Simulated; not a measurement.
# Te4Se2La2, a composed functional: a self-consistent calculation at fixed positions

Program: an electronic-structure code (development build), plane waves with its own PAW datasets. The cell is strained, with displaced atoms. It was generated, and needn't be a real material.

## Input

Lengths are in Å, energies in eV and positions fractional. Keys for the starting density, mixing and convergence are left out.

```yaml
crystal:
  lattice:
    - [4.301206, -0.144516, 0.099806]
    - [2.577897, -13.25814, 0.111716]
    - [-0.100084, 0.020964, -4.471104]
  atoms:
    - { symbol: Te, position: [0.919437, 0.177331, 0.821014] }
    - { symbol: Te, position: [0.06197, 0.869114, 0.264034] }
    - { symbol: Te, position: [0.549665, 0.866842, 0.741493] }
    - { symbol: Te, position: [0.44174, 0.135062, 0.343872] }
    - { symbol: Se, position: [0.336825, 0.387111, 0.711087] }
    - { symbol: Se, position: [0.761579, 0.595956, 0.215352] }
    - { symbol: La, position: [0.151081, 0.6409, 0.774832] }
    - { symbol: La, position: [0.852241, 0.369073, 0.208758] }
kpoints:
  mp_grid: { grid: [4, 2, 4], shift: [0.0, 0.0, 0.5] }
magnetization:
  spin_polarized: false
scf:
  occupations: { method: fermi_dirac }
  lower_state_search: "off"
hamiltonian:
  pseudopotentials: { kind: paw }
  xc: { exchange: rpbe, correlation: pbe }
basis:
  ecutwfc: 420
```

## Result

- Free energy: -51433.4884 eV per cell, -6429.1861 eV per atom (its zero depends on the PAW datasets)
- Energy extrapolated to zero smearing: -51433.4516 eV per cell
- Valence electrons: 118
- k-points at the start of the run: 16
- Spin: not polarised

Electrons near each atom are the smooth valence density's integral over a sphere (radii in Å: Te 1.40, Se 1.40, La 1.40). The spheres may overlap, only waves up to 11 Å⁻¹ are summed, and the values aren't ionic charges.

| Atom | Electrons |
|---|---|
| Te 1 | 14.05 |
| Te 2 | 14.00 |
| Te 3 | 14.01 |
| Te 4 | 13.97 |
| Se 5 | 15.08 |
| Se 6 | 15.14 |
| La 7 | 8.13 |
| La 8 | 8.19 |

Long-wave Fourier components of the smooth valence density, as the integral over the cell of the density times exp(-iG·r), in electrons:

| h k l | d, Å | Re | Im |
|---|---|---|---|
| 0 1 0 | 13.164 | -0.29 | -3.58 |
| 0 2 0 | 6.582 | -7.73 | 3.92 |
| 0 0 1 | 4.468 | -0.79 | 0.92 |
| 0 3 0 | 4.388 | -20.2 | 10.9 |
| 1 1 0 | 4.280 | -7.91 | 0.28 |
| 0 1 -1 | 4.240 | -13.3 | 3.17 |
| 0 1 1 | 4.221 | 3.55 | 1.52 |
| 1 0 0 | 4.192 | 0.58 | 2.46 |
| 1 2 0 | 3.959 | 8.47 | -4.31 |
| 1 -1 0 | 3.759 | 2.10 | -6.65 |
| 0 2 -1 | 3.709 | 12.2 | 4.17 |
| 0 2 1 | 3.684 | -15.7 | -12.4 |
| 1 3 0 | 3.439 | -17.0 | 8.73 |
| 0 4 0 | 3.291 | -60.2 | 5.54 |

This state isn't known to be the ground state.
